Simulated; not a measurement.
# Sb2PTe3Sn, PBE: a self-consistent calculation at fixed positions

Program: an electronic-structure code (development build), plane waves with its own PAW datasets. The cell is a crystal's, with a point defect. It was generated, and needn't be a real material.

## Input

Lengths are in Å, energies in eV and positions fractional. Keys for the starting density, mixing and convergence are left out.

```yaml
crystal:
  lattice:
    - [4.182888, -0.013003, -0.010574]
    - [-2.102705, 3.590382, -0.029784]
    - [-2.129298, 1.070525, 13.610629]
  atoms:
    - { symbol: Sb, position: [0.430618, 0.594504, 0.312721] }
    - { symbol: Sb, position: [0.57075, 0.419289, 0.701194] }
    - { symbol: P, position: [0.152886, 0.840208, 0.435606] }
    - { symbol: Te, position: [0.855954, 0.165622, 0.558378] }
    - { symbol: Sn, position: [0.038126, 0.962131, 0.987548] }
    - { symbol: Te, position: [0.343958, 0.798869, 0.838979] }
    - { symbol: Te, position: [0.746665, 0.319741, 0.148809] }
kpoints:
  mp_grid: { grid: [5, 5, 2], shift: [0.0, 0.5, 0.0] }
magnetization:
  spin_polarized: false
scf:
  occupations: { method: fermi_dirac, width: 0.0263 }
  lower_state_search: "off"
hamiltonian:
  pseudopotentials: { kind: paw }
  xc: pbe
basis:
  ecutwfc: 420
```

## Result

- Free energy: -40688.1533 eV per cell, -5812.5933 eV per atom (its zero depends on the PAW datasets)
- Energy extrapolated to zero smearing: -40688.1496 eV per cell
- Valence electrons: 97
- k-points at the start of the run: 26
- Spin: not polarised

Electrons near each atom are the smooth valence density's integral over a sphere (radii in Å: Sb 1.40, P 1.39, Te 1.40, Sn 1.40). The spheres may overlap, only waves up to 11 Å⁻¹ are summed, and the values aren't ionic charges.

| Atom | Electrons |
|---|---|
| Sb 1 | 12.87 |
| Sb 2 | 13.00 |
| P 3 | 4.20 |
| Te 4 | 14.00 |
| Sn 5 | 12.08 |
| Te 6 | 14.13 |
| Te 7 | 14.01 |

Long-wave Fourier components of the smooth valence density, as its integral over the cell times exp(-iG·r), in electrons:

| h k l | d, Å | Re | Im |
|---|---|---|---|
| 0 0 1 | 13.615 | 2.13 | 5.81 |
| 0 0 2 | 6.808 | -5.04 | -3.68 |
| 0 0 3 | 4.538 | -0.50 | 5.04 |
| 1 -1 -1 | 3.607 | -7.49 | -13.0 |
| 1 0 0 | 3.584 | -7.38 | 6.18 |
| 0 1 0 | 3.576 | -2.70 | -3.80 |
| 1 -1 0 | 3.570 | -5.48 | 2.17 |
| 1 0 -1 | 3.557 | -0.06 | -3.69 |
| 0 1 1 | 3.518 | 4.82 | 15.6 |
| 1 -1 -2 | 3.408 | 12.3 | -0.98 |
| 0 0 4 | 3.404 | -2.42 | -8.20 |
| 0 1 -1 | 3.402 | 10.1 | 0.09 |
| 1 0 1 | 3.382 | 8.75 | -8.57 |
| 1 -1 1 | 3.318 | 2.88 | -13.6 |

This state isn't known to be the ground state.
